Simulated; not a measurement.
# Sb2Na6, r2SCAN: a self-consistent calculation at fixed positions

Program: an electronic-structure code (development build), plane waves with its own PAW datasets. The cell is a known structure type with other elements put in, then strained and with its atoms displaced. It was generated, and needn't be a real material.

## Input

Lengths are in Å, energies in eV and positions fractional. Keys for the starting density, mixing and convergence are left out.

```yaml
crystal:
  lattice:
    - [5.111138, 0.017131, -0.005689]
    - [-2.540733, 4.403785, 0.016762]
    - [-0.009939, 0.028075, 8.748414]
  atoms:
    - { symbol: Sb, position: [0.348885, 0.617143, 0.246873] }
    - { symbol: Sb, position: [0.679123, 0.286537, 0.729782] }
    - { symbol: Na, position: [0.99378, 0.012492, 0.256919] }
    - { symbol: Na, position: [0.963485, 0.046329, 0.752773] }
    - { symbol: Na, position: [0.293198, 0.57035, 0.589027] }
    - { symbol: Na, position: [0.697202, 0.298804, 0.080648] }
    - { symbol: Na, position: [0.280258, 0.631089, 0.920941] }
    - { symbol: Na, position: [0.689735, 0.33844, 0.392839] }
kpoints:
  mp_grid: { grid: [4, 4, 2], shift: [0.5, 0.5, 0.5] }
magnetization:
  spin_polarized: false
scf:
  occupations: { method: fermi_dirac, width: 0.0504 }
  lower_state_search: "off"
hamiltonian:
  pseudopotentials: { kind: paw }
  xc: r2scan
basis:
  ecutwfc: 500
```

## Result

- Free energy: -21932.3321 eV per cell, -2741.5415 eV per atom (its zero depends on the PAW datasets)
- Energy extrapolated to zero smearing: -21932.3321 eV per cell
- Valence electrons: 84
- k-points at the start of the run: 16
- Spin: not polarised

Electrons near each atom are the smooth valence density's integral over a sphere (radii in Å: Sb 1.40, Na 1.40). The spheres may overlap, only waves up to 11 Å⁻¹ are summed, and the values aren't ionic charges.

| Atom | Electrons |
|---|---|
| Sb 1 | 13.30 |
| Sb 2 | 13.32 |
| Na 3 | 8.42 |
| Na 4 | 8.59 |
| Na 5 | 8.35 |
| Na 6 | 8.32 |
| Na 7 | 8.33 |
| Na 8 | 8.35 |

Long-wave Fourier components of the smooth valence density, as the integral over the cell of the density times exp(-iG·r), in electrons:

| h k l | d, Å | Re | Im |
|---|---|---|---|
| 0 0 1 | 8.748 | -0.69 | -0.95 |
| 1 0 0 | 4.436 | -5.77 | 2.53 |
| 0 1 0 | 4.412 | -14.9 | -11.1 |
| 1 -1 0 | 4.410 | -12.8 | 11.9 |
| 0 0 2 | 4.374 | -24.9 | -2.01 |
| 1 0 1 | 3.958 | -4.65 | 1.64 |
| 1 0 -1 | 3.954 | 6.14 | -3.67 |
| 0 1 1 | 3.950 | 10.3 | 5.27 |
| 1 -1 -1 | 3.946 | -6.12 | 6.31 |
| 1 -1 1 | 3.930 | -1.17 | -4.37 |
| 0 1 -1 | 3.929 | -5.68 | -0.66 |
| 1 0 2 | 3.116 | -6.70 | -2.04 |
| 0 1 2 | 3.116 | -14.7 | 5.73 |
| 1 -1 -2 | 3.114 | -13.1 | -6.12 |

This state isn't known to be the ground state.
